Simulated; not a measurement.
# Si2I2Pr, r2SCAN: a self-consistent calculation at fixed positions

Program: an electronic-structure code (development build), plane waves with its own PAW datasets. The cell is a known structure type with other elements put in, at an estimated volume. It was generated, and needn't be a real material.

## Input

Lengths are in Å, energies in eV and positions fractional. Keys for the starting density, mixing and convergence are left out.

```yaml
crystal:
  lattice:
    - [0.0, 4.930422, 0.0]
    - [4.930422, 0.0, 0.0]
    - [2.465211, 2.465211, -5.849007]
  atoms:
    - { symbol: Si, position: [0.375, 0.375, 0.25] }
    - { symbol: Si, position: [0.625, 0.625, 0.75] }
    - { symbol: I, position: [0.75, 0.25, 0.5] }
    - { symbol: I, position: [0.25, 0.75, 0.5] }
    - { symbol: Pr, position: [0.0, 0.0, 0.0] }
kpoints:
  mp_grid: { grid: [4, 4, 3], shift: [0.0, 0.0, 0.5] }
magnetization:
  spin_polarized: false
scf:
  occupations: { method: fermi_dirac }
  lower_state_search: standard
hamiltonian:
  pseudopotentials: { kind: paw }
  xc: r2scan
basis:
  ecutwfc: 500
```

## Result

- Free energy: -23278.4162 eV per cell, -4655.6832 eV per atom (its zero depends on the PAW datasets)
- Energy extrapolated to zero smearing: -23278.1948 eV per cell
- Valence electrons: 55
- k-points at the start of the run: 17
- Spin: not polarised

Electrons near each atom are the smooth valence density's integral over a sphere (radii in Å: Si 1.40, I 1.40, Pr 1.40). The spheres may overlap, only waves up to 11 Å⁻¹ are summed, and the values aren't ionic charges.

| Atom | Electrons |
|---|---|
| Si 1 | 2.97 |
| Si 2 | 2.97 |
| I 3 | 15.16 |
| I 4 | 15.16 |
| Pr 5 | 10.28 |

Long-wave Fourier components of the smooth valence density, as its integral over the cell times exp(-iG·r), in electrons:

| h k l | d, Å | Re | Im |
|---|---|---|---|
| 0 0 1 | 5.849 | -19.0 | 0.00 |
| 0 1 0 | 4.543 | 5.22 | 0.00 |
| 0 1 1 | 4.543 | 5.21 | 0.00 |
| 1 0 0 | 4.543 | 5.22 | 0.00 |
| 1 0 1 | 4.543 | 5.21 | 0.00 |
| 1 1 1 | 3.486 | -13.0 | 0.00 |
| 1 -1 0 | 3.486 | -13.0 | 0.00 |
| 0 1 2 | 3.058 | 7.19 | 0.00 |
| 0 1 -1 | 3.058 | 7.20 | 0.00 |
| 1 0 2 | 3.058 | 7.19 | 0.00 |
| 1 0 -1 | 3.058 | 7.20 | 0.00 |
| 1 1 0 | 2.995 | 25.8 | 0.00 |
| 1 1 2 | 2.995 | 25.8 | 0.00 |
| 1 -1 1 | 2.995 | 25.7 | 0.00 |

This state isn't known to be the ground state.
